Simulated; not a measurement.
# Ba3MgTa2O9, PBE: a self-consistent calculation at fixed positions

Program: an electronic-structure code (development build), plane waves with its own PAW datasets. The cell matches entry 4000400 of the Crystallography Open Database, at 0.984 times its volume per atom.

## Input

Lengths are in Å, energies in eV and positions fractional. Keys for the starting density, mixing and convergence are left out.

```yaml
crystal:
  lattice:
    - [5.743749, 0.0, 0.0]
    - [-2.871869, 4.974232, 0.0]
    - [0.0, 0.0, 7.056778]
  atoms:
    - { symbol: Ba, position: [0.33333, 0.66667, 0.665] }
    - { symbol: Ba, position: [0.66667, 0.33333, 0.335] }
    - { symbol: Ba, position: [0.0, 0.0, 0.0] }
    - { symbol: Mg, position: [0.0, 0.0, 0.5] }
    - { symbol: Ta, position: [0.33333, 0.66667, 0.1776] }
    - { symbol: Ta, position: [0.66667, 0.33333, 0.8224] }
    - { symbol: O, position: [0.5, 0.0, 0.0] }
    - { symbol: O, position: [0.0, 0.5, 0.0] }
    - { symbol: O, position: [0.5, 0.5, 0.0] }
    - { symbol: O, position: [0.17082, 0.34164, 0.32515] }
    - { symbol: O, position: [0.65836, 0.82918, 0.32515] }
    - { symbol: O, position: [0.17082, 0.82918, 0.32515] }
    - { symbol: O, position: [0.34164, 0.17082, 0.67485] }
    - { symbol: O, position: [0.82918, 0.65836, 0.67485] }
    - { symbol: O, position: [0.82918, 0.17082, 0.67485] }
kpoints:
  mp_grid: { grid: [4, 4, 3], shift: [0.0, 0.0, 0.0] }
magnetization:
  spin_polarized: false
scf:
  occupations: { method: fermi_dirac }
  lower_state_search: "off"
hamiltonian:
  pseudopotentials: { kind: paw }
  xc: pbe
total_charge: -1
basis:
  ecutwfc: 420
```

## Result

- Free energy: -44752.6441 eV per cell, -2983.5096 eV per atom (its zero depends on the PAW datasets)
- Energy extrapolated to zero smearing: -44752.5861 eV per cell
- Valence electrons: 121
- k-points at the start of the run: 9
- Spin: not polarised

Electrons near each atom are the smooth valence density's integral over a sphere (radii in Å: Ba 1.40, Mg 1.40, Ta 1.40, O 0.95). The spheres may overlap, only waves up to 11 Å⁻¹ are summed, and the values aren't ionic charges.

| Atom | Electrons |
|---|---|
| Ba 1 | 7.46 |
| Ba 2 | 7.46 |
| Ba 3 | 7.47 |
| Mg 4 | 9.63 |
| Ta 5 | 12.14 |
| Ta 6 | 12.14 |
| O 7 | 5.77 |
| O 8 | 5.77 |
| O 9 | 5.77 |
| O 10 | 5.78 |
| O 11 | 5.78 |
| O 12 | 5.78 |
| O 13 | 5.78 |
| O 14 | 5.78 |
| O 15 | 5.78 |

Long-wave Fourier components of the smooth valence density, as its integral over the cell times exp(-iG·r), in electrons:

| h k l | d, Å | Re | Im |
|---|---|---|---|
| 0 0 1 | 7.057 | 2.06 | 0.00 |
| 0 1 0 | 4.974 | -2.17 | 0.00 |
| 1 0 0 | 4.974 | -2.17 | 0.00 |
| 1 -1 0 | 4.974 | -2.17 | 0.00 |
| 0 1 1 | 4.066 | 3.06 | 0.00 |
| 0 1 -1 | 4.066 | -24.8 | 0.00 |
| 1 0 1 | 4.066 | -24.8 | 0.00 |
| 1 0 -1 | 4.066 | 3.06 | 0.00 |
| 1 -1 1 | 4.066 | 3.06 | 0.00 |
| 1 -1 -1 | 4.066 | -24.8 | 0.00 |
| 0 0 2 | 3.528 | -4.24 | 0.00 |
| 0 1 2 | 2.878 | 15.6 | 0.00 |
| 0 1 -2 | 2.878 | 2.29 | 0.00 |
| 1 0 2 | 2.878 | 2.29 | 0.00 |

This state isn't known to be the ground state.
